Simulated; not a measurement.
# Cs2Au2Te2, PBE: a self-consistent calculation at fixed positions

Program: an electronic-structure code (development build), plane waves with its own PAW datasets. The cell is a slab in vacuum. It was generated, and needn't be a real material.

## Input

Lengths are in Å, energies in eV and positions fractional. Keys for the starting density, mixing and convergence are left out.

```yaml
crystal:
  lattice:
    - [5.280723, 0.0, 0.0]
    - [0.04249, 7.120911, 0.0]
    - [0.0, 0.0, 21.57746514]
  atoms:
    - { symbol: Cs, position: [0.498724, 0.709808, 0.3939295] }
    - { symbol: Cs, position: [0.49879, 0.288866, 0.53304054] }
    - { symbol: Au, position: [0.000187, 0.998225, 0.6060705] }
    - { symbol: Au, position: [0.997822, 0.001265, 0.46363187] }
    - { symbol: Te, position: [0.996714, 0.290033, 0.3958926] }
    - { symbol: Te, position: [0.995907, 0.708399, 0.53325902] }
kpoints:
  mp_grid: { grid: [4, 3, 1], shift: [0.0, 0.0, 0.0] }
magnetization:
  spin_polarized: false
scf:
  occupations: { method: methfessel_paxton, width: 0.0117 }
  lower_state_search: "off"
hamiltonian:
  pseudopotentials: { kind: paw }
  xc: pbe
efield:
  axis: 3
  dipole_correction: true
  amplitude: 0.197
basis:
  ecutwfc: 420
```

## Result

- Free energy: -51602.2199 eV per cell, -8600.3700 eV per atom (its zero depends on the PAW datasets)
- Energy extrapolated to zero smearing: -51602.2199 eV per cell
- Valence electrons: 88
- k-points at the start of the run: 7
- Spin: not polarised

Electrons near each atom are the smooth valence density's integral over a sphere (radii in Å: Cs 1.40, Au 1.40, Te 1.40). The spheres may overlap, only waves up to 11 Å⁻¹ are summed, and the values aren't ionic charges.

| Atom | Electrons |
|---|---|
| Cs 1 | 6.68 |
| Cs 2 | 6.69 |
| Au 3 | 17.74 |
| Au 4 | 17.94 |
| Te 5 | 14.14 |
| Te 6 | 14.14 |

Long-wave Fourier components of the smooth valence density, as its integral over the cell times exp(-iG·r), in electrons:

| h k l | d, Å | Re | Im |
|---|---|---|---|
| 0 0 1 | 21.578 | -76.6 | -2.65 |
| 0 0 2 | 10.789 | 48.0 | 3.63 |
| 0 0 3 | 7.192 | -15.3 | -2.58 |
| 0 1 0 | 7.121 | 23.9 | -0.17 |
| 0 1 1 | 6.762 | -27.0 | 7.73 |
| 0 1 -1 | 6.762 | -14.6 | -9.98 |
| 0 1 2 | 5.943 | 23.1 | -7.32 |
| 0 1 -2 | 5.943 | 2.76 | 16.1 |
| 0 0 4 | 5.394 | -8.47 | 0.54 |
| 1 0 0 | 5.281 | 46.6 | 0.72 |
| 1 0 1 | 5.129 | -40.7 | 2.67 |
| 1 0 -1 | 5.129 | -40.9 | -3.98 |
| 0 1 3 | 5.060 | -14.6 | -1.94 |
| 0 1 -3 | 5.060 | 7.23 | -13.9 |

This state isn't known to be the ground state.
